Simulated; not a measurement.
# La2B2Al4Ru4, a composed functional: a self-consistent calculation at fixed positions

Program: an electronic-structure code (development build), plane waves with its own PAW datasets. The cell is a slab in vacuum. It was generated, and needn't be a real material.

## Input

Lengths are in Å, energies in eV and positions fractional. Keys for the starting density, mixing and convergence are left out.

```yaml
crystal:
  lattice:
    - [4.169673, 0.0, 0.0]
    - [0.070171, -4.205845, 0.0]
    - [0.0, 0.0, 26.62038609]
  atoms:
    - { symbol: La, position: [0.035059, 0.025614, 0.42652578] }
    - { symbol: La, position: [0.987503, 0.021385, 0.62946562] }
    - { symbol: B, position: [0.023756, 0.953602, 0.32550406] }
    - { symbol: B, position: [0.983622, 0.039454, 0.52396838] }
    - { symbol: Al, position: [0.464685, 0.475107, 0.37323563] }
    - { symbol: Al, position: [0.538487, 0.525314, 0.57642732] }
    - { symbol: Al, position: [0.519272, 0.499738, 0.47628187] }
    - { symbol: Al, position: [0.542963, 0.572449, 0.68069584] }
    - { symbol: Ru, position: [0.504627, 0.038246, 0.32515403] }
    - { symbol: Ru, position: [0.52208, 0.02759, 0.53325093] }
    - { symbol: Ru, position: [0.97558, 0.437998, 0.31930416] }
    - { symbol: Ru, position: [0.996423, 0.53234, 0.52442221] }
kpoints:
  mp_grid: { grid: [4, 4, 1], shift: [0.0, 0.0, 0.0] }
magnetization:
  spin_polarized: false
scf:
  occupations: { method: methfessel_paxton, width: 0.0175 }
  lower_state_search: "off"
hamiltonian:
  pseudopotentials: { kind: paw }
  xc: { exchange: r2scan, correlation: pbesol }
efield:
  axis: 3
  dipole_correction: true
  amplitude: 0.072
basis:
  ecutwfc: 500
```

## Result

- Free energy: -38627.2369 eV per cell, -3218.9364 eV per atom (its zero depends on the PAW datasets)
- Energy extrapolated to zero smearing: -38627.2367 eV per cell
- Valence electrons: 104
- k-points at the start of the run: 10
- Spin: not polarised

Electrons near each atom are the smooth valence density's integral over a sphere (radii in Å: La 1.40, B 1.15, Al 1.40, Ru 1.40). The spheres may overlap, only waves up to 11 Å⁻¹ are summed, and the values aren't ionic charges.

| Atom | Electrons |
|---|---|
| La 1 | 8.29 |
| La 2 | 8.23 |
| B 3 | 3.11 |
| B 4 | 3.29 |
| Al 5 | 2.61 |
| Al 6 | 2.72 |
| Al 7 | 2.57 |
| Al 8 | 1.81 |
| Ru 9 | 15.42 |
| Ru 10 | 15.68 |
| Ru 11 | 15.29 |
| Ru 12 | 15.65 |

Long-wave Fourier components of the smooth valence density, as its integral over the cell times exp(-iG·r), in electrons:

| h k l | d, Å | Re | Im |
|---|---|---|---|
| 0 0 1 | 26.620 | -75.4 | -20.5 |
| 0 0 2 | 13.310 | 19.0 | 12.1 |
| 0 0 3 | 8.873 | 11.2 | 19.1 |
| 0 0 4 | 6.655 | 3.18 | -40.0 |
| 0 0 5 | 5.324 | -30.8 | 30.3 |
| 0 0 6 | 4.437 | 33.6 | -5.49 |
| 0 1 0 | 4.206 | 11.8 | -8.42 |
| 1 0 0 | 4.169 | 11.1 | 3.76 |
| 0 1 1 | 4.154 | -16.0 | 4.50 |
| 0 1 -1 | 4.154 | -2.43 | 4.21 |
| 1 0 1 | 4.119 | -8.79 | -3.37 |
| 1 0 -1 | 4.119 | -8.04 | -1.55 |
| 0 1 2 | 4.010 | 8.51 | 3.13 |
| 0 1 -2 | 4.010 | -3.31 | 3.68 |

This state isn't known to be the ground state.
